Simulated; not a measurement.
# S6CrBi, LDA with spin-orbit coupling: a self-consistent calculation at fixed positions

Program: an electronic-structure code (development build), plane waves with its own PAW datasets. The cell is a known structure type with other elements put in, then strained and with its atoms displaced. It was generated, and needn't be a real material.

## Input

Lengths are in Å, energies in eV and positions fractional. Keys for the starting density, mixing and convergence are left out.

```yaml
crystal:
  lattice:
    - [6.195189, -0.000478, -0.003159]
    - [-3.098008, 5.375157, -9.6e-05]
    - [-0.002654, -3.585068, 5.756305]
  atoms:
    - { symbol: S, position: [0.24512, 0.868847, 0.791327] }
    - { symbol: S, position: [0.91046, 0.168449, 0.771056] }
    - { symbol: S, position: [0.612732, 0.544713, 0.774126] }
    - { symbol: S, position: [0.770643, 0.149682, 0.198921] }
    - { symbol: S, position: [0.094669, 0.831498, 0.206772] }
    - { symbol: S, position: [0.371227, 0.451764, 0.225186] }
    - { symbol: Cr, position: [0.00611, 0.002204, 0.984439], spin: 3, spin_axis: [1.0, -8.0e-05, -0.00051] }
    - { symbol: Bi, position: [0.505292, 0.007803, 0.509849] }
kpoints:
  mp_grid: { grid: [4, 4, 3], shift: [0.5, 0.5, 0.0] }
magnetization:
  noncollinear: true
  spin_orbit: true
scf:
  occupations: { method: fermi_dirac }
hamiltonian:
  pseudopotentials: { kind: paw_fr }
  xc: lda
basis:
  ecutwfc: 420
```

## Result

- Free energy: -20663.3814 eV per cell, -2582.9227 eV per atom (its zero depends on the PAW datasets)
- Energy extrapolated to zero smearing: -20663.2404 eV per cell
- Valence electrons: 65
- k-points at the start of the run: 48
- Spin: spinor wavefunctions
- Total spin moment of the cell: about (0.1, 0.0, 0.0) μB

Electrons near each atom are the smooth valence density's integral over a sphere (radii in Å: S 1.32, Cr 1.40, Bi 1.40). The spheres may overlap, only waves up to 11 Å⁻¹ are summed, and the values aren't ionic charges. The spin moments are the program's own, under a smooth weight round each atom that overlaps its neighbours', so an atom can show some of a neighbour's spin and they needn't add up to the total.

| Atom | Electrons | Spin moment (x, y, z), μB |
|---|---|---|
| S 1 | 5.14 | -0.06, -0.02, 0.00 |
| S 2 | 5.12 | -0.05, -0.02, 0.00 |
| S 3 | 5.07 | -0.05, -0.02, 0.00 |
| S 4 | 5.03 | -0.07, -0.03, 0.00 |
| S 5 | 5.04 | -0.06, -0.02, 0.00 |
| S 6 | 5.08 | -0.06, -0.02, 0.00 |
| Cr 7 | 13.89 | 0.60, 0.22, -0.03 |
| Bi 8 | 12.84 | 0.00, 0.00, 0.00 |

Long-wave Fourier components of the smooth valence density, as its integral over the cell times exp(-iG·r), in electrons:

| h k l | d, Å | Re | Im |
|---|---|---|---|
| 0 0 1 | 5.755 | 6.19 | 2.17 |
| 0 1 -1 | 5.133 | 2.96 | -1.71 |
| 1 -1 0 | 5.127 | 1.35 | -0.22 |
| 1 0 0 | 5.124 | 2.09 | -0.55 |
| 0 1 0 | 4.561 | 23.6 | -1.08 |
| 1 0 -1 | 4.561 | 24.9 | -0.90 |
| 1 -1 1 | 4.557 | 22.6 | 0.26 |
| 0 1 -2 | 3.366 | 19.1 | -0.65 |
| 1 -1 -1 | 3.365 | 17.3 | -0.99 |
| 1 0 1 | 3.362 | 17.5 | -0.74 |
| 1 -2 1 | 3.102 | 10.6 | 0.41 |
| 1 1 -1 | 3.102 | 10.3 | -1.50 |
| 2 -1 0 | 3.098 | 8.62 | -0.62 |
| 1 0 -2 | 2.906 | 0.02 | -1.86 |

This state isn't known to be the ground state.
